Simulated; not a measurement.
# As2Zn2O6, r2SCANh: a self-consistent calculation at fixed positions

Program: an electronic-structure code (development build), plane waves with its own PAW datasets. The cell is a known structure type with other elements put in, then strained and with its atoms displaced. It was generated, and needn't be a real material.

## Input

Lengths are in Å, energies in eV and positions fractional. Keys for the starting density, mixing and convergence are left out.

```yaml
crystal:
  lattice:
    - [2.281071, 4.116397, -0.03138]
    - [-2.369783, 4.167615, -0.047808]
    - [0.045755, -2.806378, 4.627802]
  atoms:
    - { symbol: As, position: [0.344843, 0.353829, 0.025471] }
    - { symbol: As, position: [0.670238, 0.633019, 0.98904] }
    - { symbol: Zn, position: [0.126955, 0.158156, 0.400378] }
    - { symbol: Zn, position: [0.862997, 0.869663, 0.590323] }
    - { symbol: O, position: [0.304812, 0.533562, 0.774362] }
    - { symbol: O, position: [0.954094, 0.270107, 0.771156] }
    - { symbol: O, position: [0.528802, 0.945905, 0.790109] }
    - { symbol: O, position: [0.68445, 0.433348, 0.191082] }
    - { symbol: O, position: [0.02028, 0.702663, 0.190114] }
    - { symbol: O, position: [0.468521, 0.079967, 0.21859] }
kpoints:
  mp_grid: { grid: [3, 3, 2], shift: [0, 0, 0] }
magnetization:
  spin_polarized: false
scf:
  occupations: { method: methfessel_paxton, width: 0.0304 }
hamiltonian:
  pseudopotentials: { kind: paw }
  xc: r2scanh
basis:
  ecutwfc: 500
```

## Result

The hybrid ran on the mesh above. Its free energy and density were then corrected to a 5×5×4 mesh, by adding the change that an r2SCAN run showed between the two meshes.

- Free energy: -19776.7400 eV per cell, -1977.6740 eV per atom (its zero depends on the PAW datasets)
- Valence electrons: 90
- k-points at the start of the run: 10
- Spin: not polarised

Electrons near each atom are the smooth valence density's integral over a sphere (radii in Å: As 1.40, Zn 1.40, O 0.95). The spheres may overlap, only waves up to 11 Å⁻¹ are summed, and the values aren't ionic charges.

| Atom | Electrons |
|---|---|
| As 1 | 17.80 |
| As 2 | 17.50 |
| Zn 3 | 11.69 |
| Zn 4 | 11.80 |
| O 5 | 6.00 |
| O 6 | 5.98 |
| O 7 | 5.94 |
| O 8 | 6.23 |
| O 9 | 6.13 |
| O 10 | 5.97 |

Long-wave Fourier components of the smooth valence density, as its integral over the cell times exp(-iG·r), in electrons:

| h k l | d, Å | Re | Im |
|---|---|---|---|
| 0 0 1 | 4.601 | 15.1 | -0.91 |
| 1 1 -1 | 3.987 | -1.77 | -1.50 |
| 0 1 0 | 3.907 | -5.21 | -3.53 |
| 1 0 0 | 3.854 | -2.86 | 1.55 |
| 0 1 -1 | 3.544 | -16.3 | -0.78 |
| 1 1 0 | 3.521 | -13.4 | 1.67 |
| 1 0 -1 | 3.477 | -17.2 | 0.57 |
| 1 1 -2 | 2.676 | -24.0 | 1.23 |
| 0 1 1 | 2.618 | -26.7 | 1.69 |
| 1 0 1 | 2.613 | -22.7 | 1.17 |
| 1 2 -1 | 2.397 | 19.2 | -1.23 |
| 2 1 -1 | 2.352 | 21.0 | -2.10 |
| 1 -1 0 | 2.325 | 22.0 | -0.33 |
| 0 1 -2 | 2.305 | -14.2 | -0.23 |

This state isn't known to be the ground state.
